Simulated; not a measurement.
# Pt4Na2, r2SCAN: a self-consistent calculation at fixed positions

Program: an electronic-structure code (development build), plane waves with its own PAW datasets. The cell is a slab in vacuum. It was generated, and needn't be a real material.

## Input

Lengths are in Å, energies in eV and positions fractional. Keys for the starting density, mixing and convergence are left out.

```yaml
crystal:
  lattice:
    - [5.163664, 0.0, 0.0]
    - [2.519806, 4.47172, 0.0]
    - [0.0, 0.0, 12.767028]
  atoms:
    - { symbol: Pt, position: [0.787089, 0.763587, 0.271333] }
    - { symbol: Pt, position: [0.606762, 0.621409, 0.100289] }
    - { symbol: Pt, position: [0.772978, 0.265838, 0.267377] }
    - { symbol: Pt, position: [0.241158, 0.829782, 0.28157] }
    - { symbol: Na, position: [0.29807, 0.269443, 0.144561] }
    - { symbol: Na, position: [0.911108, 0.989474, 0.052312] }
kpoints:
  mp_grid: { grid: [4, 4, 1], shift: [0.5, 0.0, 0.0] }
magnetization:
  spin_polarized: false
scf:
  occupations: { method: fermi_dirac, width: 0.0127 }
  lower_state_search: "off"
hamiltonian:
  pseudopotentials: { kind: paw }
  xc: r2scan
basis:
  ecutwfc: 500
```

## Result

- Free energy: -53121.4325 eV per cell, -8853.5721 eV per atom (its zero depends on the PAW datasets)
- Energy extrapolated to zero smearing: -53121.4290 eV per cell
- Valence electrons: 90
- k-points at the start of the run: 8
- Spin: not polarised

Electrons near each atom are the smooth valence density's integral over a sphere (radii in Å: Pt 1.40, Na 1.40). The spheres may overlap, only waves up to 11 Å⁻¹ are summed, and the values aren't ionic charges.

| Atom | Electrons |
|---|---|
| Pt 1 | 17.07 |
| Pt 2 | 16.94 |
| Pt 3 | 17.14 |
| Pt 4 | 17.07 |
| Na 5 | 8.38 |
| Na 6 | 8.27 |

Long-wave Fourier components of the smooth valence density, as its integral over the cell times exp(-iG·r), in electrons:

| h k l | d, Å | Re | Im |
|---|---|---|---|
| 0 0 1 | 12.767 | 20.0 | -71.9 |
| 0 0 2 | 6.383 | -36.4 | -14.5 |
| 1 0 0 | 4.499 | -0.92 | 19.2 |
| 0 1 0 | 4.472 | 2.91 | 15.2 |
| 1 1 0 | 4.445 | 14.2 | -11.6 |
| 0 0 3 | 4.256 | 10.2 | 14.6 |
| 1 0 1 | 4.243 | 9.10 | 5.98 |
| 1 0 -1 | 4.243 | -19.0 | 5.61 |
| 0 1 1 | 4.220 | 8.76 | -1.19 |
| 0 1 -1 | 4.220 | -14.7 | 3.11 |
| 1 1 1 | 4.198 | -8.07 | -14.3 |
| 1 1 -1 | 4.198 | 9.91 | 6.05 |
| 1 0 2 | 3.677 | -0.80 | 3.91 |
| 1 0 -2 | 3.677 | -5.33 | -14.6 |

This state isn't known to be the ground state.
